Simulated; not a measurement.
# InOs3, PBE: a self-consistent calculation at fixed positions

Program: an electronic-structure code (development build), plane waves with its own PAW datasets. The cell is a known structure type with other elements put in, at an estimated volume. It was generated, and needn't be a real material.

## Input

Lengths are in Å, energies in eV and positions fractional. Keys for the starting density, mixing and convergence are left out.

```yaml
crystal:
  lattice:
    - [3.976927, 0.0, 0.0]
    - [0.0, 3.976927, 0.0]
    - [0.0, 0.0, 3.976927]
  atoms:
    - { symbol: In, position: [0.0, 0.0, 0.0] }
    - { symbol: Os, position: [0.0, 0.5, 0.5] }
    - { symbol: Os, position: [0.5, 0.0, 0.5] }
    - { symbol: Os, position: [0.5, 0.5, 0.0] }
kpoints:
  mp_grid: { grid: [5, 5, 5], shift: [0.0, 0.0, 0.0] }
magnetization:
  spin_polarized: false
scf:
  occupations: { method: fermi_dirac }
  lower_state_search: "off"
hamiltonian:
  pseudopotentials: { kind: paw }
  xc: pbe
basis:
  ecutwfc: 420
```

## Result

- Free energy: -39748.4815 eV per cell, -9937.1204 eV per atom (its zero depends on the PAW datasets)
- Energy extrapolated to zero smearing: -39748.3852 eV per cell
- Valence electrons: 61
- k-points at the start of the run: 10
- Spin: not polarised

Electrons near each atom are the smooth valence density's integral over a sphere (radii in Å: In 1.40, Os 1.40). The spheres may overlap, only waves up to 11 Å⁻¹ are summed, and the values aren't ionic charges.

| Atom | Electrons |
|---|---|
| In 1 | 11.91 |
| Os 2 | 14.89 |
| Os 3 | 14.89 |
| Os 4 | 14.89 |

Long-wave Fourier components of the smooth valence density, as its integral over the cell times exp(-iG·r), in electrons:

| h k l | d, Å | Re | Im |
|---|---|---|---|
| 0 0 1 | 3.977 | -2.14 | 0.00 |
| 0 1 0 | 3.977 | -2.14 | 0.00 |
| 1 0 0 | 3.977 | -2.14 | 0.00 |
| 0 1 1 | 2.812 | -1.35 | 0.00 |
| 0 1 -1 | 2.812 | -1.35 | 0.00 |
| 1 0 1 | 2.812 | -1.35 | 0.00 |
| 1 0 -1 | 2.812 | -1.35 | 0.00 |
| 1 1 0 | 2.812 | -1.35 | 0.00 |
| 1 -1 0 | 2.812 | -1.35 | 0.00 |
| 1 1 1 | 2.296 | 24.9 | 0.00 |
| 1 1 -1 | 2.296 | 24.9 | 0.00 |
| 1 -1 1 | 2.296 | 24.9 | 0.00 |
| 1 -1 -1 | 2.296 | 24.9 | 0.00 |
| 0 0 2 | 1.988 | 19.8 | 0.00 |

This state isn't known to be the ground state.
